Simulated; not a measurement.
# H2Th, BLYP: a self-consistent calculation at fixed positions

Program: an electronic-structure code (development build), plane waves with its own PAW datasets. The cell is a known structure type with other elements put in, at an estimated volume. It was generated, and needn't be a real material.

## Input

Lengths are in Å, energies in eV and positions fractional. Keys for the starting density, mixing and convergence are left out.

```yaml
crystal:
  lattice:
    - [0.0, 2.756587, 2.756587]
    - [2.756587, 0.0, 2.756587]
    - [2.756587, 2.756587, 0.0]
  atoms:
    - { symbol: H, position: [0.25, 0.25, 0.25] }
    - { symbol: H, position: [0.75, 0.75, 0.75] }
    - { symbol: Th, position: [0.0, 0.0, 0.0] }
kpoints:
  mp_grid: { grid: [6, 6, 6], shift: [0.0, 0.0, 0.0] }
magnetization:
  spin_polarized: false
scf:
  occupations: { method: cold, width: 0.0386 }
  lower_state_search: "off"
hamiltonian:
  pseudopotentials: { kind: paw }
  xc: blyp
basis:
  ecutwfc: 420
```

## Result

- Free energy: -13298.5818 eV per cell, -4432.8606 eV per atom (its zero depends on the PAW datasets)
- Energy extrapolated to zero smearing: -13298.5810 eV per cell
- Valence electrons: 14
- k-points at the start of the run: 16
- Spin: not polarised

Electrons near each atom are the smooth valence density's integral over a sphere (radii in Å: H 0.66, Th 1.40). The spheres may overlap, only waves up to 11 Å⁻¹ are summed, and the values aren't ionic charges.

| Atom | Electrons |
|---|---|
| H 1 | 0.72 |
| H 2 | 0.72 |
| Th 3 | 8.53 |

Long-wave Fourier components of the smooth valence density, as its integral over the cell times exp(-iG·r), in electrons:

| h k l | d, Å | Re | Im |
|---|---|---|---|
| 0 0 1 | 3.183 | 4.19 | 0.00 |
| 0 1 0 | 3.183 | 4.19 | 0.00 |
| 1 0 0 | 3.183 | 4.19 | 0.00 |
| 1 1 1 | 3.183 | 4.19 | 0.00 |
| 0 1 1 | 2.757 | 1.83 | 0.00 |
| 1 0 1 | 2.757 | 1.83 | 0.00 |
| 1 1 0 | 2.757 | 1.83 | 0.00 |
| 0 1 -1 | 1.949 | 1.91 | 0.00 |
| 1 0 -1 | 1.949 | 1.91 | 0.00 |
| 1 1 2 | 1.949 | 1.91 | 0.00 |
| 1 2 1 | 1.949 | 1.91 | 0.00 |
| 1 -1 0 | 1.949 | 1.91 | 0.00 |
| 2 1 1 | 1.949 | 1.91 | 0.00 |
| 1 1 -1 | 1.662 | 0.17 | 0.00 |

This state isn't known to be the ground state.
